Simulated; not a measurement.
# ScV2O8K3, PBE: a self-consistent calculation at fixed positions

Program: an electronic-structure code (development build), plane waves with its own PAW datasets. The cell is strained, with displaced atoms. It was generated, and needn't be a real material.

## Input

Lengths are in Å, energies in eV and positions fractional. Keys for the starting density, mixing and convergence are left out.

```yaml
crystal:
  lattice:
    - [5.83706533, 0.03081615, -0.1301662]
    - [-2.89184508, 5.05817896, 0.05674046]
    - [-0.16880188, -0.01249256, 7.54434606]
  atoms:
    - { symbol: Sc, position: [0.00104928, 0.99990376, 0.50116678] }
    - { symbol: V, position: [0.66132687, 0.32646607, 0.74549953] }
    - { symbol: V, position: [0.3329632, 0.67062735, 0.25477911] }
    - { symbol: O, position: [0.66603434, 0.33269751, 0.96565485] }
    - { symbol: O, position: [0.33282969, 0.66361285, 0.03496367] }
    - { symbol: O, position: [0.33962971, 0.1671129, 0.66384366] }
    - { symbol: O, position: [0.82989563, 0.17199286, 0.66368042] }
    - { symbol: O, position: [0.82761207, 0.65947615, 0.66764503] }
    - { symbol: O, position: [0.17167765, 0.34158408, 0.33406694] }
    - { symbol: O, position: [0.16701276, 0.82878934, 0.3339624] }
    - { symbol: O, position: [0.66150474, 0.8286691, 0.33655259] }
    - { symbol: K, position: [0.66860184, 0.33518964, 0.30883337] }
    - { symbol: K, position: [0.33497679, 0.66922049, 0.69142985] }
    - { symbol: K, position: [0.99980674, 0.99783883, 0.9999236] }
kpoints:
  mp_grid: { grid: [4, 4, 3], shift: [0.0, 0.5, 0.0] }
magnetization:
  spin_polarized: false
scf:
  occupations: { method: fermi_dirac }
  lower_state_search: "off"
hamiltonian:
  pseudopotentials: { kind: paw }
  xc: pbe
basis:
  ecutwfc: 420
```

## Result

- Free energy: -17129.6281 eV per cell, -1223.5449 eV per atom (its zero depends on the PAW datasets)
- Energy extrapolated to zero smearing: -17129.6281 eV per cell
- Valence electrons: 112
- k-points at the start of the run: 24
- Spin: not polarised

Electrons near each atom are the smooth valence density's integral over a sphere (radii in Å: Sc 1.40, V 1.40, O 0.95, K 1.40). The spheres may overlap, only waves up to 11 Å⁻¹ are summed, and the values aren't ionic charges.

| Atom | Electrons |
|---|---|
| Sc 1 | 9.87 |
| V 2 | 14.59 |
| V 3 | 14.54 |
| O 4 | 5.68 |
| O 5 | 5.68 |
| O 6 | 5.74 |
| O 7 | 5.70 |
| O 8 | 5.68 |
| O 9 | 5.69 |
| O 10 | 5.70 |
| O 11 | 5.72 |
| K 12 | 7.86 |
| K 13 | 7.86 |
| K 14 | 7.79 |

Long-wave Fourier components of the smooth valence density, as its integral over the cell times exp(-iG·r), in electrons:

| h k l | d, Å | Re | Im |
|---|---|---|---|
| 0 0 1 | 7.539 | -14.6 | 0.05 |
| 1 0 0 | 5.080 | -3.13 | -0.08 |
| 0 1 0 | 5.073 | -2.44 | 0.13 |
| 1 -1 0 | 5.034 | -3.13 | -0.34 |
| 1 0 -1 | 4.294 | 10.8 | 0.44 |
| 1 -1 -1 | 4.260 | -23.1 | -0.06 |
| 0 1 -1 | 4.215 | -23.6 | -0.44 |
| 0 1 1 | 4.203 | 10.8 | 0.50 |
| 1 0 1 | 4.136 | -23.0 | -0.53 |
| 1 -1 1 | 4.117 | 10.5 | -0.01 |
| 0 0 2 | 3.769 | -19.7 | -0.09 |
| 1 0 -2 | 3.087 | 19.1 | 0.02 |
| 1 -1 -2 | 3.072 | 16.5 | 0.12 |
| 0 1 -2 | 3.030 | 16.0 | 0.13 |

This state isn't known to be the ground state.
